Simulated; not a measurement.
# B2Au, PBE: a self-consistent calculation at fixed positions

Program: an electronic-structure code (development build), plane waves with its own PAW datasets. The cell is a slab in vacuum. It was generated, and needn't be a real material.

## Input

Lengths are in Å, energies in eV and positions fractional. Keys for the starting density, mixing and convergence are left out.

```yaml
crystal:
  lattice:
    - [3.548994, 0.0, 0.0]
    - [-0.003275, -3.160356, 0.0]
    - [0.0, 0.0, 14.488814]
  atoms:
    - { symbol: B, position: [0.488235, 0.534363, 0.031069] }
    - { symbol: B, position: [0.532703, 0.106008, 0.106297] }
    - { symbol: Au, position: [0.989469, 0.581807, 0.154161] }
kpoints:
  mp_grid: { grid: [5, 6, 1], shift: [0.0, 0.0, 0.0] }
magnetization:
  spin_polarized: false
scf:
  occupations: { method: fermi_dirac }
  lower_state_search: "off"
hamiltonian:
  pseudopotentials: { kind: paw }
  xc: pbe
basis:
  ecutwfc: 420
```

## Result

- Free energy: -13456.4788 eV per cell, -4485.4929 eV per atom (its zero depends on the PAW datasets)
- Energy extrapolated to zero smearing: -13456.4532 eV per cell
- Valence electrons: 25
- k-points at the start of the run: 16
- Spin: not polarised

Electrons near each atom are the smooth valence density's integral over a sphere (radii in Å: B 1.15, Au 1.40). The spheres may overlap, only waves up to 11 Å⁻¹ are summed, and the values aren't ionic charges.

| Atom | Electrons |
|---|---|
| B 1 | 2.42 |
| B 2 | 2.65 |
| Au 3 | 17.76 |

Long-wave Fourier components of the smooth valence density, as its integral over the cell times exp(-iG·r), in electrons:

| h k l | d, Å | Re | Im |
|---|---|---|---|
| 0 0 1 | 14.489 | 15.6 | -17.6 |
| 0 0 2 | 7.244 | -3.19 | -19.7 |
| 0 0 3 | 4.830 | -14.2 | -6.81 |
| 0 0 4 | 3.622 | -10.3 | 7.00 |
| 1 0 0 | 3.549 | 9.97 | 1.11 |
| 1 0 1 | 3.447 | 5.50 | -8.76 |
| 1 0 -1 | 3.447 | 3.70 | 10.0 |
| 1 0 2 | 3.187 | -4.97 | -9.86 |
| 1 0 -2 | 3.187 | -7.00 | 9.20 |
| 0 1 0 | 3.160 | -10.7 | 5.34 |
| 0 1 1 | 3.088 | -1.90 | 11.1 |
| 0 1 -1 | 3.088 | -10.6 | -5.25 |
| 0 0 5 | 2.898 | 0.89 | 10.4 |
| 0 1 2 | 2.897 | 7.25 | 6.80 |

This state isn't known to be the ground state.
